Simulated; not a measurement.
# Pb6Sr4, r2SCAN: a self-consistent calculation at fixed positions

Program: an electronic-structure code (development build), plane waves with its own PAW datasets. The cell is strained, with displaced atoms. It was generated, and needn't be a real material.

## Input

Lengths are in Å, energies in eV and positions fractional. Keys for the starting density, mixing and convergence are left out.

```yaml
crystal:
  lattice:
    - [8.467676, 0.055581, 0.054538]
    - [0.055581, 8.433647, -0.058013]
    - [0.031829, -0.033856, 4.934472]
  atoms:
    - { symbol: Pb, position: [0.365873, 0.865664, 0.491732] }
    - { symbol: Pb, position: [0.105482, 0.343333, 0.550623] }
    - { symbol: Pb, position: [0.644305, 0.109613, 0.521405] }
    - { symbol: Pb, position: [0.875366, 0.670879, 0.574081] }
    - { symbol: Pb, position: [0.05207, 0.986793, 0.4282] }
    - { symbol: Pb, position: [0.502528, 0.445617, 0.527683] }
    - { symbol: Sr, position: [0.208812, 0.633187, 0.003219] }
    - { symbol: Sr, position: [0.31608, 0.207086, 0.959325] }
    - { symbol: Sr, position: [0.805126, 0.302029, 0.006281] }
    - { symbol: Sr, position: [0.671007, 0.787348, 0.963274] }
kpoints:
  mp_grid: { grid: [2, 2, 4], shift: [0.5, 0.0, 0.0] }
magnetization:
  spin_polarized: false
scf:
  occupations: { method: fermi_dirac }
  lower_state_search: "off"
hamiltonian:
  pseudopotentials: { kind: paw }
  xc: r2scan
basis:
  ecutwfc: 500
```

## Result

- Free energy: -85749.3355 eV per cell, -8574.9336 eV per atom (its zero depends on the PAW datasets)
- Energy extrapolated to zero smearing: -85749.2376 eV per cell
- Valence electrons: 124
- k-points at the start of the run: 8
- Spin: not polarised

Electrons near each atom are the smooth valence density's integral over a sphere (radii in Å: Pb 1.40, Sr 1.40). The spheres may overlap, only waves up to 11 Å⁻¹ are summed, and the values aren't ionic charges.

| Atom | Electrons |
|---|---|
| Pb 1 | 12.13 |
| Pb 2 | 12.16 |
| Pb 3 | 12.13 |
| Pb 4 | 12.14 |
| Pb 5 | 12.04 |
| Pb 6 | 12.04 |
| Sr 7 | 7.99 |
| Sr 8 | 8.05 |
| Sr 9 | 8.00 |
| Sr 10 | 8.07 |

Long-wave Fourier components of the smooth valence density, as the integral over the cell of the density times exp(-iG·r), in electrons:

| h k l | d, Å | Re | Im |
|---|---|---|---|
| 1 0 0 | 8.467 | -0.45 | -2.77 |
| 0 1 0 | 8.432 | 1.57 | -2.93 |
| 1 1 0 | 6.015 | -3.30 | 1.48 |
| 1 -1 0 | 5.935 | -0.17 | -1.78 |
| 0 0 1 | 4.934 | -34.4 | 9.32 |
| 1 0 1 | 4.287 | -5.15 | -0.59 |
| 0 1 -1 | 4.284 | -8.54 | 8.49 |
| 1 0 -1 | 4.239 | 2.43 | 3.65 |
| 2 0 0 | 4.233 | -1.21 | -5.59 |
| 0 1 1 | 4.233 | -6.80 | -8.02 |
| 0 2 0 | 4.216 | -7.79 | 6.08 |
| 1 -1 1 | 3.830 | -3.51 | 7.60 |
| 1 1 -1 | 3.816 | -1.66 | 12.4 |
| 1 1 1 | 3.813 | -8.51 | -12.1 |

This state isn't known to be the ground state.
